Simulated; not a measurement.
# Hg4F8, a composed functional: a self-consistent calculation at fixed positions

Program: an electronic-structure code (development build), plane waves with its own PAW datasets. The cell is strained, with displaced atoms. It was generated, and needn't be a real material.

## Input

Lengths are in Å, energies in eV and positions fractional. Keys for the starting density, mixing and convergence are left out.

```yaml
crystal:
  lattice:
    - [-2.756898, 2.53085, 5.449435]
    - [2.584149, -2.591399, 5.393336]
    - [2.817399, 2.708, -0.058325]
  atoms:
    - { symbol: Hg, position: [0.014305, 0.95426, 0.016514] }
    - { symbol: Hg, position: [0.993591, 0.514458, 0.494111] }
    - { symbol: Hg, position: [0.522923, 0.982686, 0.466775] }
    - { symbol: Hg, position: [0.485745, 0.487475, 0.972979] }
    - { symbol: F, position: [0.094999, 0.142847, 0.512714] }
    - { symbol: F, position: [0.143966, 0.613948, 0.995159] }
    - { symbol: F, position: [0.615213, 0.104094, 0.024227] }
    - { symbol: F, position: [0.632322, 0.654385, 0.469737] }
    - { symbol: F, position: [0.443855, 0.342915, 0.50977] }
    - { symbol: F, position: [0.407118, 0.882235, 0.909745] }
    - { symbol: F, position: [0.854297, 0.355892, 0.978084] }
    - { symbol: F, position: [0.911454, 0.843001, 0.43021] }
kpoints:
  mp_grid: { grid: [3, 3, 5], shift: [0.5, 0.5, 0.0] }
magnetization:
  spin_polarized: false
scf:
  occupations: { method: cold, width: 0.0194 }
  lower_state_search: "off"
hamiltonian:
  pseudopotentials: { kind: paw }
  xc:
    exchange: { pbe: { weight: 1.0, kappa: 0.565, mu: 0.2113 } }
    correlation: pbe
total_charge: -1
basis:
  ecutwfc: 420
```

## Result

- Free energy: -61586.7002 eV per cell, -5132.2250 eV per atom (its zero depends on the PAW datasets)
- Energy extrapolated to zero smearing: -61586.7001 eV per cell
- Valence electrons: 137
- k-points at the start of the run: 23
- Spin: not polarised

Electrons near each atom are the smooth valence density's integral over a sphere (radii in Å: Hg 1.40, F 0.96). The spheres may overlap, only waves up to 11 Å⁻¹ are summed, and the values aren't ionic charges.

| Atom | Electrons |
|---|---|
| Hg 1 | 18.69 |
| Hg 2 | 18.65 |
| Hg 3 | 18.82 |
| Hg 4 | 18.64 |
| F 5 | 6.66 |
| F 6 | 6.77 |
| F 7 | 6.74 |
| F 8 | 6.77 |
| F 9 | 6.74 |
| F 10 | 6.72 |
| F 11 | 6.67 |
| F 12 | 6.81 |

Long-wave Fourier components of the smooth valence density, as its integral over the cell times exp(-iG·r), in electrons:

| h k l | d, Å | Re | Im |
|---|---|---|---|
| 1 0 0 | 6.148 | -1.80 | 3.26 |
| 0 1 0 | 6.068 | 0.79 | 6.80 |
| 1 1 0 | 5.419 | -0.75 | 7.74 |
| 0 0 1 | 3.903 | -0.29 | -2.12 |
| 1 -1 0 | 3.697 | -2.31 | -4.42 |
| 1 0 -1 | 3.373 | -6.37 | -1.43 |
| 0 1 1 | 3.308 | 2.48 | -5.99 |
| 2 1 0 | 3.264 | 5.20 | -5.60 |
| 0 1 -1 | 3.258 | -2.22 | 4.96 |
| 1 2 0 | 3.228 | -4.69 | -4.29 |
| 1 0 1 | 3.223 | 3.14 | -9.18 |
| 1 1 -1 | 3.213 | 44.7 | 1.07 |
| 1 1 1 | 3.124 | 55.3 | 8.89 |
| 2 0 0 | 3.074 | 58.3 | -5.15 |

This state isn't known to be the ground state.
